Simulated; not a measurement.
# Sr2F12Cr2C, PBE: a self-consistent calculation at fixed positions

Program: an electronic-structure code (development build), plane waves with its own PAW datasets. The cell is a crystal's, with a point defect. It was generated, and needn't be a real material.

## Input

Lengths are in Å, energies in eV and positions fractional. Keys for the starting density, mixing and convergence are left out.

```yaml
crystal:
  lattice:
    - [3.621451, 2.079877, 2.336554]
    - [-3.584592, -2.058595, 4.596746]
    - [3.610121, -6.220006, -2.0e-06]
  atoms:
    - { symbol: Sr, position: [0.505437, 0.494919, 0.998813] }
    - { symbol: Sr, position: [0.508937, 0.994856, 0.505401] }
    - { symbol: F, position: [0.272214, 0.084184, 0.190965] }
    - { symbol: F, position: [0.259068, 0.573821, 0.688115] }
    - { symbol: F, position: [0.251193, 0.576856, 0.313784] }
    - { symbol: F, position: [0.26298, 0.063525, 0.811471] }
    - { symbol: F, position: [0.886223, 0.259456, 0.006716] }
    - { symbol: F, position: [0.874936, 0.751962, 0.506659] }
    - { symbol: F, position: [0.749838, 0.430432, 0.319486] }
    - { symbol: F, position: [0.739752, 0.936352, 0.808592] }
    - { symbol: F, position: [0.110344, 0.739763, 0.008232] }
    - { symbol: F, position: [0.110662, 0.238231, 0.503432] }
    - { symbol: F, position: [0.751359, 0.916161, 0.184812] }
    - { symbol: F, position: [0.739803, 0.433586, 0.689505] }
    - { symbol: Cr, position: [0.990587, 0.001296, 0.999681] }
    - { symbol: Cr, position: [0.996146, 0.500896, 0.501912] }
    - { symbol: C, position: [0.103325, 0.754191, 0.7684] }
kpoints:
  mp_grid: { grid: [4, 3, 3], shift: [0.5, 0.5, 0.5] }
magnetization:
  spin_polarized: false
scf:
  occupations: { method: fermi_dirac }
  lower_state_search: "off"
hamiltonian:
  pseudopotentials: { kind: paw }
  xc: pbe
basis:
  ecutwfc: 420
```

## Result

- Free energy: -23798.1374 eV per cell, -1399.8904 eV per atom (its zero depends on the PAW datasets)
- Energy extrapolated to zero smearing: -23797.8011 eV per cell
- Valence electrons: 136
- k-points at the start of the run: 18
- Spin: not polarised

Electrons near each atom are the smooth valence density's integral over a sphere (radii in Å: Sr 1.40, F 0.96, Cr 1.40, C 1.06). The spheres may overlap, only waves up to 11 Å⁻¹ are summed, and the values aren't ionic charges.

| Atom | Electrons |
|---|---|
| Sr 1 | 7.92 |
| Sr 2 | 7.94 |
| F 3 | 6.71 |
| F 4 | 6.80 |
| F 5 | 6.74 |
| F 6 | 6.73 |
| F 7 | 6.76 |
| F 8 | 6.77 |
| F 9 | 6.76 |
| F 10 | 6.75 |
| F 11 | 6.74 |
| F 12 | 6.73 |
| F 13 | 6.75 |
| F 14 | 6.76 |
| Cr 15 | 15.58 |
| Cr 16 | 15.90 |
| C 17 | 3.47 |

Long-wave Fourier components of the smooth valence density, as its integral over the cell times exp(-iG·r), in electrons:

| h k l | d, Å | Re | Im |
|---|---|---|---|
| 0 0 1 | 7.192 | -0.13 | 3.88 |
| 0 1 0 | 6.030 | -0.19 | 3.68 |
| 1 0 0 | 4.668 | 28.1 | 0.58 |
| 0 1 -1 | 4.626 | 28.5 | -1.20 |
| 0 1 1 | 4.615 | 22.3 | 0.36 |
| 1 -1 0 | 4.162 | -1.88 | -2.43 |
| 1 0 1 | 3.921 | 1.14 | 1.01 |
| 1 0 -1 | 3.909 | -0.90 | -1.39 |
| 1 -1 1 | 3.609 | 23.7 | -1.66 |
| 0 0 2 | 3.596 | 18.9 | -1.44 |
| 1 -1 -1 | 3.595 | 19.9 | 1.60 |
| 1 1 0 | 3.351 | -0.16 | 1.85 |
| 0 1 -2 | 3.091 | -0.90 | -2.25 |
| 0 1 2 | 3.085 | -0.56 | -2.94 |

This state isn't known to be the ground state.
